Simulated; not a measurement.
# AsGe, a composed functional: a self-consistent calculation at fixed positions

Program: an electronic-structure code (development build), plane waves with its own PAW datasets. The cell is a known structure type with other elements put in, at an estimated volume. It was generated, and needn't be a real material.

## Input

Lengths are in Å, energies in eV and positions fractional. Keys for the starting density, mixing and convergence are left out.

```yaml
crystal:
  lattice:
    - [0.0, 3.645321, 0.0]
    - [3.645321, 0.0, 0.0]
    - [1.822661, 1.822661, -2.870279]
  atoms:
    - { symbol: As, position: [0.427, 0.427, 0.146] }
    - { symbol: Ge, position: [0.0, 0.0, 0.0] }
kpoints:
  mp_grid: { grid: [6, 6, 6], shift: [0.0, 0.0, 0.0] }
magnetization:
  spin_polarized: false
scf:
  occupations: { method: fermi_dirac }
  lower_state_search: "off"
hamiltonian:
  pseudopotentials: { kind: paw }
  xc: { exchange: r2scan, correlation: pbe }
basis:
  ecutwfc: 500
```

## Result

- Free energy: -9166.1508 eV per cell, -4583.0754 eV per atom (its zero depends on the PAW datasets)
- Energy extrapolated to zero smearing: -9166.1409 eV per cell
- Valence electrons: 29
- k-points at the start of the run: 30
- Spin: not polarised

Electrons near each atom are the smooth valence density's integral over a sphere (radii in Å: As 1.40, Ge 1.40). The spheres may overlap, only waves up to 11 Å⁻¹ are summed, and the values aren't ionic charges.

| Atom | Electrons |
|---|---|
| As 1 | 14.26 |
| Ge 2 | 13.01 |

Long-wave Fourier components of the smooth valence density, as its integral over the cell times exp(-iG·r), in electrons:

| h k l | d, Å | Re | Im |
|---|---|---|---|
| 0 1 1 | 3.077 | 0.60 | 4.53 |
| 1 0 1 | 3.077 | 0.60 | 4.53 |
| 0 1 0 | 3.077 | 0.60 | -4.53 |
| 1 0 0 | 3.077 | 0.60 | -4.53 |
| 0 0 1 | 2.870 | 15.3 | -7.78 |
| 1 -1 0 | 2.578 | 17.8 | 0.00 |
| 1 1 1 | 2.578 | 17.8 | 0.00 |
| 1 1 2 | 1.918 | 11.2 | -5.40 |
| 1 -1 1 | 1.918 | 11.2 | -5.40 |
| 1 -1 -1 | 1.918 | 11.2 | 5.40 |
| 1 1 0 | 1.918 | 11.2 | 5.40 |
| 0 2 1 | 1.823 | 13.1 | 0.00 |
| 2 0 1 | 1.823 | 13.1 | 0.00 |
| 0 1 -1 | 1.694 | 5.12 | -5.73 |

This state isn't known to be the ground state.
